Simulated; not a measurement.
# Ge2Se3, PBE: a self-consistent calculation at fixed positions

Program: an electronic-structure code (development build), plane waves with its own PAW datasets. The cell is a crystal's, with a point defect. It was generated, and needn't be a real material.

## Input

Lengths are in Å, energies in eV and positions fractional. Keys for the starting density, mixing and convergence are left out.

```yaml
crystal:
  lattice:
    - [0.015386, -0.014277, 5.907835]
    - [5.198152, -3.163832, 2.974487]
    - [5.092965, 3.011727, -2.947909]
  atoms:
    - { symbol: Ge, position: [0.233686, 0.038629, 0.972895] }
    - { symbol: Ge, position: [0.755049, 0.022193, 0.010896] }
    - { symbol: Se, position: [0.182949, 0.92773, 0.324541] }
    - { symbol: Se, position: [0.773983, 0.149247, 0.618688] }
    - { symbol: Se, position: [0.280498, 0.356867, 0.856057] }
kpoints:
  mp_grid: { grid: [4, 4, 4], shift: [0.0, 0.0, 0.0] }
magnetization:
  spin_polarized: false
scf:
  occupations: { method: fermi_dirac }
  lower_state_search: "off"
hamiltonian:
  pseudopotentials: { kind: paw }
  xc: pbe
basis:
  ecutwfc: 420
```

## Result

- Free energy: -24995.8813 eV per cell, -4999.1763 eV per atom (its zero depends on the PAW datasets)
- Energy extrapolated to zero smearing: -24995.8361 eV per cell
- Valence electrons: 76
- k-points at the start of the run: 36
- Spin: not polarised

Electrons near each atom are the smooth valence density's integral over a sphere (radii in Å: Ge 1.40, Se 1.40). The spheres may overlap, only waves up to 11 Å⁻¹ are summed, and the values aren't ionic charges.

| Atom | Electrons |
|---|---|
| Ge 1 | 13.00 |
| Ge 2 | 13.23 |
| Se 3 | 15.16 |
| Se 4 | 14.94 |
| Se 5 | 15.15 |

Long-wave Fourier components of the smooth valence density, as its integral over the cell times exp(-iG·r), in electrons:

| h k l | d, Å | Re | Im |
|---|---|---|---|
| 0 1 0 | 5.354 | 35.7 | -20.6 |
| 0 0 1 | 5.218 | 15.9 | 9.14 |
| 0 1 1 | 5.144 | 28.2 | -16.7 |
| 1 1 0 | 5.134 | 14.2 | 8.00 |
| 1 0 -1 | 5.112 | 2.82 | -7.02 |
| 1 1 -1 | 4.274 | -1.15 | 13.7 |
| 1 0 0 | 4.254 | 6.28 | -11.7 |
| 1 2 0 | 3.327 | 32.5 | -7.14 |
| 1 -1 -1 | 3.305 | 32.4 | -0.38 |
| 1 1 1 | 3.252 | -30.4 | -2.30 |
| 1 0 -2 | 3.249 | -36.2 | 9.97 |
| 0 1 -1 | 3.080 | -11.9 | 4.16 |
| 0 2 1 | 3.034 | 22.4 | -6.12 |
| 1 2 1 | 2.972 | -3.04 | 10.0 |

This state isn't known to be the ground state.
